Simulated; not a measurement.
# BaHg, r2SCAN: a self-consistent calculation at fixed positions

Program: an electronic-structure code (development build), plane waves with its own PAW datasets. The cell is a crystal's, with a point defect. It was generated, and needn't be a real material.

## Input

Lengths are in Å, energies in eV and positions fractional. Keys for the starting density, mixing and convergence are left out.

```yaml
crystal:
  lattice:
    - [-0.00401, 3.995456, 0.146054]
    - [4.143561, -0.00401, 0.071924]
    - [1.939712, 1.731609, -7.637453]
  atoms:
    - { symbol: Ba, position: [0.357667, 0.415857, 0.261952] }
    - { symbol: Hg, position: [0.955488, 0.041575, 0.998236] }
kpoints:
  mp_grid: { grid: [5, 5, 3], shift: [0.0, 0.0, 0.0] }
magnetization:
  spin_polarized: false
scf:
  occupations: { method: cold, width: 0.2117 }
  lower_state_search: "off"
hamiltonian:
  pseudopotentials: { kind: paw }
  xc: r2scan
basis:
  ecutwfc: 500
```

## Result

- Free energy: -19792.0625 eV per cell, -9896.0312 eV per atom (its zero depends on the PAW datasets)
- Energy extrapolated to zero smearing: -19792.0604 eV per cell
- Valence electrons: 30
- k-points at the start of the run: 38
- Spin: not polarised

Electrons near each atom are the smooth valence density's integral over a sphere (radii in Å: Ba 1.40, Hg 1.40). The spheres may overlap, only waves up to 11 Å⁻¹ are summed, and the values aren't ionic charges.

| Atom | Electrons |
|---|---|
| Ba 1 | 7.33 |
| Hg 2 | 18.53 |

Long-wave Fourier components of the smooth valence density, as its integral over the cell times exp(-iG·r), in electrons:

| h k l | d, Å | Re | Im |
|---|---|---|---|
| 0 0 1 | 7.728 | 18.0 | -7.90 |
| 0 1 0 | 4.035 | 10.3 | -6.42 |
| 0 1 1 | 3.967 | 12.4 | 0.67 |
| 1 0 0 | 3.929 | 11.3 | 0.37 |
| 0 0 2 | 3.864 | 9.86 | 1.01 |
| 1 0 1 | 3.797 | 10.7 | 7.37 |
| 0 1 -1 | 3.283 | 15.2 | -6.81 |
| 1 0 -1 | 3.267 | 16.1 | 1.38 |
| 0 1 2 | 3.175 | 16.2 | -1.78 |
| 1 0 2 | 3.051 | 14.7 | 6.09 |
| 1 -1 0 | 2.878 | 13.3 | 7.33 |
| 1 1 1 | 2.867 | 15.1 | -0.36 |
| 1 1 0 | 2.756 | 12.0 | 3.12 |
| 1 -1 -1 | 2.721 | 8.60 | 8.34 |

This state isn't known to be the ground state.
